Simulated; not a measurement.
# H3CaNi, a composed functional +U: a self-consistent calculation at fixed positions

Program: an electronic-structure code (development build), plane waves with its own PAW datasets. The cell is a slab in vacuum. It was generated, and needn't be a real material.

## Input

Lengths are in Å, energies in eV and positions fractional. Keys for the starting density, mixing and convergence are left out.

```yaml
crystal:
  lattice:
    - [5.19109, 0.0, 0.0]
    - [0.143536, -3.644096, 0.0]
    - [0.0, 0.0, 12.434437]
  atoms:
    - { symbol: H, position: [0.66762, 0.963007, 0.062781] }
    - { symbol: H, position: [0.109079, 0.007169, 0.060144] }
    - { symbol: H, position: [0.367509, 0.498747, 0.155286] }
    - { symbol: Ca, position: [0.877533, 0.493161, 0.158698] }
    - { symbol: Ni, position: [0.359864, 0.042842, 0.14809] }
kpoints:
  mp_grid: { grid: [4, 5, 1], shift: [0.0, 0.5, 0.0] }
magnetization:
  spin_polarized: true
scf:
  occupations: { method: fermi_dirac }
hamiltonian:
  pseudopotentials: { kind: paw }
  xc: { exchange: rpw86, correlation: lyp }
  hubbard:
    projectors: all-electron-ortho-atomic
    sites: [{ species: Ni, l: d, u_eff: 3.96 }]
basis:
  ecutwfc: 420
```

## Result

- Free energy: -7751.3696 eV per cell, -1550.2739 eV per atom (its zero depends on the PAW datasets)
- Energy extrapolated to zero smearing: -7751.3610 eV per cell
- Valence electrons: 31
- k-points at the start of the run: 11
- Spin: collinear
- Total spin moment of the cell: about 1.0 μB

Electrons near each atom are the smooth valence density's integral over a sphere (radii in Å: H 0.66, Ca 1.40, Ni 1.38). The spheres may overlap, only waves up to 11 Å⁻¹ are summed, and the values aren't ionic charges. The spin moments are the program's own, from other spheres that don't overlap.

| Atom | Electrons | Spin moment, μB |
|---|---|---|
| H 1 | 0.62 | 0.01 |
| H 2 | 0.65 | 0.01 |
| H 3 | 0.67 | -0.02 |
| Ca 4 | 8.35 | 0.01 |
| Ni 5 | 17.44 | 0.74 |

Eigenvalues of the Hubbard occupation matrices (spin up; spin down):

- Ni 5 3d: 0.94 0.95 0.98 0.99 0.99; 0.16 0.90 0.98 0.98 0.99

Long-wave Fourier components of the smooth valence density, as its integral over the cell times exp(-iG·r), in electrons:

| h k l | d, Å | Re | Im |
|---|---|---|---|
| 0 0 1 | 12.434 | 18.2 | -23.6 |
| 0 0 2 | 6.217 | -7.05 | -25.9 |
| 1 0 0 | 5.187 | -5.24 | -7.73 |
| 1 0 1 | 4.787 | -9.31 | -0.57 |
| 1 0 -1 | 4.787 | 2.82 | -8.79 |
| 0 0 3 | 4.145 | -21.6 | -8.17 |
| 1 0 2 | 3.983 | -6.07 | 6.96 |
| 1 0 -2 | 3.983 | 8.43 | -3.23 |
| 0 1 0 | 3.644 | 8.74 | -4.10 |
| 0 1 1 | 3.497 | 2.79 | -8.29 |
| 0 1 -1 | 3.497 | 9.43 | 3.62 |
| 1 0 3 | 3.238 | 1.76 | 8.88 |
| 1 0 -3 | 3.238 | 7.58 | 4.33 |
| 0 1 2 | 3.144 | -3.73 | -6.67 |

This state isn't known to be the ground state.
